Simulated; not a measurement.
# Cm2Cl6, PBE +U: a self-consistent calculation at fixed positions

Program: an electronic-structure code (development build), plane waves with its own PAW datasets. The cell is strained, with displaced atoms. It was generated, and needn't be a real material.

## Input

Lengths are in Å, energies in eV and positions fractional. Keys for the starting density, mixing and convergence are left out.

```yaml
crystal:
  lattice:
    - [3.668916, 6.325729, -0.072654]
    - [-3.866164, 6.43961, -0.090312]
    - [0.010021, -0.053396, 4.336994]
  atoms:
    - { symbol: Cm, position: [0.333128, 0.338841, 0.219183], spin: 7.0 }
    - { symbol: Cm, position: [0.692375, 0.647998, 0.728967], spin: 7.0 }
    - { symbol: Cl, position: [0.375548, 0.922585, 0.204793], spin: 0.0 }
    - { symbol: Cl, position: [0.062904, 0.31286, 0.704653], spin: 0.0 }
    - { symbol: Cl, position: [0.662755, 0.373401, 0.233136], spin: 0.0 }
    - { symbol: Cl, position: [0.630031, 0.069047, 0.725799], spin: 0.0 }
    - { symbol: Cl, position: [0.8863, 0.707289, 0.302046], spin: 0.0 }
    - { symbol: Cl, position: [0.301243, 0.594705, 0.771723], spin: 0.0 }
kpoints:
  mp_grid: { grid: [3, 3, 4], shift: [0.0, 0.0, 0.5] }
magnetization:
  spin_polarized: true
scf:
  occupations: { method: fermi_dirac }
hamiltonian:
  pseudopotentials: { kind: paw }
  xc: pbe
  hubbard:
    projectors: all-electron-ortho-atomic
    sites:
      - { species: Cm, l: f, u_eff: 2.16 }
      - { species: Cl, l: p, u_eff: 0.0 }
    v: [{ species: [Cm, Cl], l: [f, p], v: 0.49, r_cut: 3.033 }]
basis:
  ecutwfc: 420
```

## Result

- Free energy: -38881.5852 eV per cell, -4860.1982 eV per atom (its zero depends on the PAW datasets)
- Energy extrapolated to zero smearing: -38881.5852 eV per cell
- Valence electrons: 78
- k-points at the start of the run: 18
- Spin: collinear
- Total spin moment of the cell: about 14.0 μB

Electrons near each atom are the smooth valence density's integral over a sphere (radii in Å: Cm 1.40, Cl 1.28). The spheres may overlap, only waves up to 11 Å⁻¹ are summed, and the values aren't ionic charges. The spin moments are the program's own, from other spheres that don't overlap.

| Atom | Electrons | Spin moment, μB |
|---|---|---|
| Cm 1 | 15.22 | 6.56 |
| Cm 2 | 15.22 | 6.55 |
| Cl 3 | 6.20 | -0.01 |
| Cl 4 | 6.26 | 0.00 |
| Cl 5 | 6.30 | 0.00 |
| Cl 6 | 6.22 | -0.01 |
| Cl 7 | 6.30 | 0.00 |
| Cl 8 | 6.26 | 0.00 |

Long-wave Fourier components of the smooth valence density, as its integral over the cell times exp(-iG·r), in electrons:

| h k l | d, Å | Re | Im |
|---|---|---|---|
| 0 1 0 | 6.575 | -19.3 | -1.12 |
| 1 0 0 | 6.401 | -16.2 | 2.21 |
| 1 1 0 | 6.379 | -17.4 | 1.97 |
| 0 0 1 | 4.336 | -0.40 | 0.32 |
| 1 -1 0 | 3.766 | 13.7 | -1.98 |
| 1 2 0 | 3.752 | 13.0 | -2.79 |
| 2 1 0 | 3.656 | 9.80 | -4.93 |
| 0 1 -1 | 3.647 | 12.4 | -0.70 |
| 1 1 -1 | 3.628 | -9.84 | 2.95 |
| 1 0 -1 | 3.605 | 10.2 | -8.51 |
| 0 1 1 | 3.593 | -11.7 | -4.04 |
| 1 0 1 | 3.575 | -17.3 | -1.98 |
| 1 1 1 | 3.545 | 14.9 | 0.42 |
| 0 2 0 | 3.287 | -7.25 | 0.76 |

This state isn't known to be the ground state. An open f shell has many self-consistent states, and a run often ends in a higher one.
